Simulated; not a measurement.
# SrNd2NiO5, r2SCAN: a self-consistent calculation at fixed positions

Program: an electronic-structure code (development build), plane waves with its own PAW datasets. The cell is a known structure type with other elements put in, at an estimated volume. It was generated, and needn't be a real material.

## Input

Lengths are in Å, energies in eV and positions fractional. Keys for the starting density, mixing and convergence are left out.

```yaml
crystal:
  lattice:
    - [0.0, 5.86150638, 0.0]
    - [3.78349751, 0.0, 0.0]
    - [1.89174876, 2.93075369, -5.75528404]
  atoms:
    - { symbol: Sr, position: [0.0, 0.0, 0.0] }
    - { symbol: Nd, position: [0.7023, 0.2023, 0.5954] }
    - { symbol: Nd, position: [0.2977, 0.7977, 0.4046] }
    - { symbol: Ni, position: [0.5, 0.5, 0.0] }
    - { symbol: O, position: [0.112, 0.356, 0.288] }
    - { symbol: O, position: [0.6, 0.356, 0.288] }
    - { symbol: O, position: [0.888, 0.644, 0.712] }
    - { symbol: O, position: [0.4, 0.644, 0.712] }
    - { symbol: O, position: [0.5, 0.0, 0.0] }
kpoints:
  mp_grid: { grid: [4, 5, 3], shift: [0.0, 0.0, 0.0] }
magnetization:
  spin_polarized: true
scf:
  occupations: { method: fermi_dirac }
hamiltonian:
  pseudopotentials: { kind: paw }
  xc: r2scan
basis:
  ecutwfc: 500
```

## Result

- Free energy: -26946.9387 eV per cell, -2994.1043 eV per atom (its zero depends on the PAW datasets)
- Energy extrapolated to zero smearing: -26946.9385 eV per cell
- Valence electrons: 86
- k-points at the start of the run: 31 (the crystal's symmetry wasn't imposed)
- Spin: collinear
- Total spin moment of the cell: about 8.0 μB

Electrons near each atom are the smooth valence density's integral over a sphere (radii in Å: Sr 1.40, Nd 1.40, Ni 1.38, O 0.95). The spheres may overlap, only waves up to 11 Å⁻¹ are summed, and the values aren't ionic charges. The spin moments are the program's own, from other spheres that don't overlap.

| Atom | Electrons | Spin moment, μB |
|---|---|---|
| Sr 1 | 7.92 | 0.00 |
| Nd 2 | 11.64 | 2.90 |
| Nd 3 | 11.64 | 2.90 |
| Ni 4 | 17.91 | 1.58 |
| O 5 | 5.70 | 0.05 |
| O 6 | 5.70 | 0.05 |
| O 7 | 5.70 | 0.05 |
| O 8 | 5.70 | 0.05 |
| O 9 | 5.84 | 0.05 |

Long-wave Fourier components of the smooth valence density, as its integral over the cell times exp(-iG·r), in electrons:

| h k l | d, Å | Re | Im |
|---|---|---|---|
| 0 0 1 | 5.755 | 6.25 | 0.00 |
| 1 0 1 | 5.223 | -21.1 | 0.00 |
| 1 0 0 | 5.223 | -21.1 | 0.00 |
| 0 1 1 | 3.594 | -11.7 | 0.00 |
| 0 1 0 | 3.594 | -11.7 | 0.00 |
| 1 0 2 | 3.210 | -1.78 | 0.00 |
| 1 0 -1 | 3.210 | -1.78 | 0.00 |
| 1 -1 0 | 3.179 | 0.43 | 0.00 |
| 1 1 1 | 3.179 | 0.43 | 0.00 |
| 2 0 1 | 2.931 | 17.0 | 0.00 |
| 0 0 2 | 2.878 | 10.8 | 0.00 |
| 1 1 2 | 2.783 | 22.6 | 0.00 |
| 1 -1 1 | 2.783 | 22.6 | 0.00 |
| 1 -1 -1 | 2.783 | 22.6 | 0.00 |

This state isn't known to be the ground state. An open f shell has many self-consistent states, and a run often ends in a higher one.
